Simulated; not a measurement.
# IrO3Ba, PBE +U with spin-orbit coupling: a self-consistent calculation at fixed positions

Program: an electronic-structure code (development build), plane waves with its own PAW datasets. The cell is a known structure type with other elements put in, at an estimated volume, with no exact symmetry. It was generated, and needn't be a real material.

## Input

Lengths are in Å, energies in eV and positions fractional. Keys for the starting density, mixing and convergence are left out.

```yaml
crystal:
  lattice:
    - [3.98738051, 0.0, 0.0]
    - [0.0, 3.98738051, 0.0]
    - [0.0, 0.0, 3.98738051]
  atoms:
    - { symbol: Ir, position: [0.997680103, 0.000800478, 0.003640825] }
    - { symbol: O, position: [0.509103095, 0.010503686, 0.006941445] }
    - { symbol: O, position: [0.998024459, 0.507000247, 0.021585968] }
    - { symbol: O, position: [0.017474961, 0.995403872, 0.496425152] }
    - { symbol: Ba, position: [0.501224593, 0.501661119, 0.495658895] }
kpoints:
  mp_grid: { grid: [5, 5, 5], shift: [0.0, 0.0, 0.0] }
magnetization:
  noncollinear: true
  spin_orbit: true
scf:
  occupations: { method: fermi_dirac }
hamiltonian:
  pseudopotentials: { kind: paw_fr }
  xc: pbe
  hubbard:
    projectors: all-electron-ortho-atomic
    sites: [{ species: Ir, l: d, u_eff: 3.97 }]
basis:
  ecutwfc: 420
```

## Result

- Free energy: -19621.0072 eV per cell, -3924.2014 eV per atom (its zero depends on the PAW datasets)
- Energy extrapolated to zero smearing: -19620.9672 eV per cell
- Valence electrons: 45
- k-points at the start of the run: 63
- Spin: spinor wavefunctions, with every site's spin moment under 0.01 μB

Electrons near each atom are the smooth valence density's integral over a sphere (radii in Å: Ir 1.40, O 0.95, Ba 1.40). The spheres may overlap, only waves up to 11 Å⁻¹ are summed, and the values aren't ionic charges.

| Atom | Electrons |
|---|---|
| Ir 1 | 16.51 |
| O 2 | 5.75 |
| O 3 | 5.75 |
| O 4 | 5.75 |
| Ba 5 | 7.45 |

Eigenvalues of the Hubbard occupation matrices (spin and orbital together):

- Ir 1 5d: 0.39 0.39 0.39 0.39 0.81 0.81 0.97 0.97 0.97 0.97

Long-wave Fourier components of the smooth valence density, as the integral over the cell of the density times exp(-iG·r), in electrons:

| h k l | d, Å | Re | Im |
|---|---|---|---|
| 0 0 1 | 3.987 | 11.9 | -1.45 |
| 0 1 0 | 3.987 | 12.0 | 0.03 |
| 1 0 0 | 3.987 | 12.0 | 0.01 |
| 0 1 1 | 2.820 | 7.94 | -0.12 |
| 0 1 -1 | 2.820 | 7.91 | -0.48 |
| 1 0 1 | 2.820 | 7.90 | 0.28 |
| 1 0 -1 | 2.820 | 7.88 | 1.51 |
| 1 1 0 | 2.820 | 7.91 | 0.35 |
| 1 -1 0 | 2.820 | 7.86 | -0.69 |
| 1 1 1 | 2.302 | -5.25 | 1.32 |
| 1 1 -1 | 2.302 | -5.30 | 0.61 |
| 1 -1 1 | 2.302 | -5.31 | 0.77 |
| 1 -1 -1 | 2.302 | -5.24 | 0.05 |
| 0 0 2 | 1.994 | 15.4 | -1.13 |

A later search on this cell and these settings reached a state 2.0 meV per atom lower, so the state above isn't the ground state.
